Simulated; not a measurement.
# C9B4, PBE: a self-consistent calculation at fixed positions

Program: an electronic-structure code (development build), plane waves with its own PAW datasets. The cell is a crystal's, with a point defect. It was generated, and needn't be a real material.

## Input

Lengths are in Å, energies in eV and positions fractional. Keys for the starting density, mixing and convergence are left out.

```yaml
crystal:
  lattice:
    - [7.229314, -0.005367, 0.050248]
    - [-0.005367, 7.226513, -0.029819]
    - [0.015284, -0.00907, 2.143245]
  atoms:
    - { symbol: C, position: [0.294265, 0.433858, 0.012228] }
    - { symbol: C, position: [0.567223, 0.299682, 0.001649] }
    - { symbol: C, position: [0.430564, 0.702278, 0.015714] }
    - { symbol: C, position: [0.79382, 0.067181, 0.032138] }
    - { symbol: C, position: [0.074008, 0.206026, 0.016299] }
    - { symbol: C, position: [0.20738, 0.93229, 0.994889] }
    - { symbol: C, position: [0.937853, 0.790224, 0.005718] }
    - { symbol: B, position: [0.17573, 0.672565, 0.507761] }
    - { symbol: B, position: [0.335085, 0.173537, 0.484518] }
    - { symbol: B, position: [0.828969, 0.327953, 0.477681] }
    - { symbol: B, position: [0.668573, 0.8293, 0.502517] }
    - { symbol: C, position: [0.000945, 0.502933, 0.994134] }
    - { symbol: C, position: [0.499071, 0.00028, 0.969847] }
kpoints:
  mp_grid: { grid: [3, 3, 8], shift: [0.5, 0.0, 0.5] }
magnetization:
  spin_polarized: false
scf:
  occupations: { method: fermi_dirac }
  lower_state_search: "off"
hamiltonian:
  pseudopotentials: { kind: paw }
  xc: pbe
basis:
  ecutwfc: 420
```

## Result

- Free energy: -2837.4865 eV per cell, -218.2682 eV per atom (its zero depends on the PAW datasets)
- Energy extrapolated to zero smearing: -2837.3859 eV per cell
- Valence electrons: 48
- k-points at the start of the run: 36
- Spin: not polarised

Electrons near each atom are the smooth valence density's integral over a sphere (radii in Å: C 1.06, B 1.15). The spheres may overlap, only waves up to 11 Å⁻¹ are summed, and the values aren't ionic charges.

| Atom | Electrons |
|---|---|
| C 1 | 3.31 |
| C 2 | 3.29 |
| C 3 | 3.30 |
| C 4 | 3.30 |
| C 5 | 3.30 |
| C 6 | 3.31 |
| C 7 | 3.28 |
| B 8 | 2.58 |
| B 9 | 2.56 |
| B 10 | 2.45 |
| B 11 | 2.44 |
| C 12 | 3.42 |
| C 13 | 3.47 |

Long-wave Fourier components of the smooth valence density, as its integral over the cell times exp(-iG·r), in electrons:

| h k l | d, Å | Re | Im |
|---|---|---|---|
| 1 0 0 | 7.229 | 0.76 | -3.77 |
| 0 1 0 | 7.226 | 2.97 | -1.34 |
| 1 -1 0 | 5.114 | -4.00 | 2.24 |
| 1 1 0 | 5.107 | -1.30 | 3.30 |
| 2 0 0 | 3.614 | 2.06 | 1.30 |
| 0 2 0 | 3.613 | -1.81 | 1.80 |
| 2 -1 0 | 3.234 | -0.57 | -2.15 |
| 1 -2 0 | 3.234 | 1.23 | -0.72 |
| 2 1 0 | 3.231 | -3.22 | -0.24 |
| 1 2 0 | 3.230 | -0.68 | -1.99 |
| 2 -2 0 | 2.557 | -3.16 | 1.80 |
| 2 2 0 | 2.554 | -1.27 | -0.42 |
| 3 0 0 | 2.410 | -1.18 | 0.93 |
| 0 3 0 | 2.409 | 0.72 | -1.51 |

This state isn't known to be the ground state.
